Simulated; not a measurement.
# C2H4Cl2F2, B3LYP: a self-consistent calculation at fixed positions

Program: an electronic-structure code (development build), plane waves with its own PAW datasets. The cell is strained, with displaced atoms. It was generated, and needn't be a real material.

## Input

Lengths are in Å, energies in eV and positions fractional. Keys for the starting density, mixing and convergence are left out.

```yaml
crystal:
  lattice:
    - [6.502104, 0.058594, 0.15569]
    - [0.035911, 4.091194, -0.078963]
    - [-1.397268, -0.104377, 4.966151]
  atoms:
    - { symbol: C, position: [0.194552, 0.866606, 0.376373] }
    - { symbol: C, position: [0.806474, 0.374885, 0.659502] }
    - { symbol: H, position: [0.132203, 0.653327, 0.305232] }
    - { symbol: H, position: [0.854999, 0.10355, 0.701959] }
    - { symbol: H, position: [0.260424, 0.901338, 0.565821] }
    - { symbol: H, position: [0.742412, 0.397364, 0.408138] }
    - { symbol: Cl, position: [0.364653, 0.956883, 0.141714] }
    - { symbol: Cl, position: [0.648362, 0.498574, 0.806647] }
    - { symbol: F, position: [0.020461, 0.027158, 0.255016] }
    - { symbol: F, position: [0.98434, 0.544655, 0.722193] }
kpoints:
  mp_grid: { grid: [2, 3, 2], shift: [0, 0, 0] }
magnetization:
  spin_polarized: false
scf:
  occupations: { method: fermi_dirac }
hamiltonian:
  pseudopotentials: { kind: paw }
  xc: b3lyp
basis:
  ecutwfc: 420
```

## Result

The hybrid ran on the mesh above. Its free energy and density were then corrected to a 3×5×4 mesh, by adding the change that a BLYP run showed between the two meshes.

- Free energy: -4357.3719 eV per cell, -435.7372 eV per atom (its zero depends on the PAW datasets)
- Valence electrons: 40
- k-points at the start of the run: 8
- Spin: not polarised

Electrons near each atom are the smooth valence density's integral over a sphere (radii in Å: C 1.06, H 0.66, Cl 1.28, F 0.96). The spheres may overlap, only waves up to 11 Å⁻¹ are summed, and the values aren't ionic charges.

| Atom | Electrons |
|---|---|
| C 1 | 5.03 |
| C 2 | 5.23 |
| H 3 | 1.05 |
| H 4 | 0.81 |
| H 5 | 1.04 |
| H 6 | 0.72 |
| Cl 7 | 6.27 |
| Cl 8 | 6.82 |
| F 9 | 6.91 |
| F 10 | 6.92 |

Long-wave Fourier components of the smooth valence density, as its integral over the cell times exp(-iG·r), in electrons:

| h k l | d, Å | Re | Im |
|---|---|---|---|
| 1 0 0 | 6.301 | 9.03 | 0.16 |
| 0 0 1 | 4.995 | -1.91 | 1.03 |
| 1 0 -1 | 4.493 | 6.98 | -0.48 |
| 0 1 0 | 4.088 | 0.03 | 2.09 |
| 1 0 1 | 3.514 | -16.0 | -0.56 |
| 1 1 0 | 3.441 | 5.66 | -10.9 |
| 1 -1 0 | 3.418 | -5.67 | -11.0 |
| 0 1 -1 | 3.225 | -0.10 | 18.3 |
| 2 0 0 | 3.151 | 4.04 | -0.23 |
| 0 1 1 | 3.107 | 2.88 | -17.9 |
| 1 1 -1 | 3.085 | -1.55 | 6.73 |
| 2 0 -1 | 3.024 | 1.44 | 2.00 |
| 1 -1 -1 | 2.966 | 0.44 | 7.20 |
| 1 -1 1 | 2.695 | 4.21 | -5.62 |

This state isn't known to be the ground state.
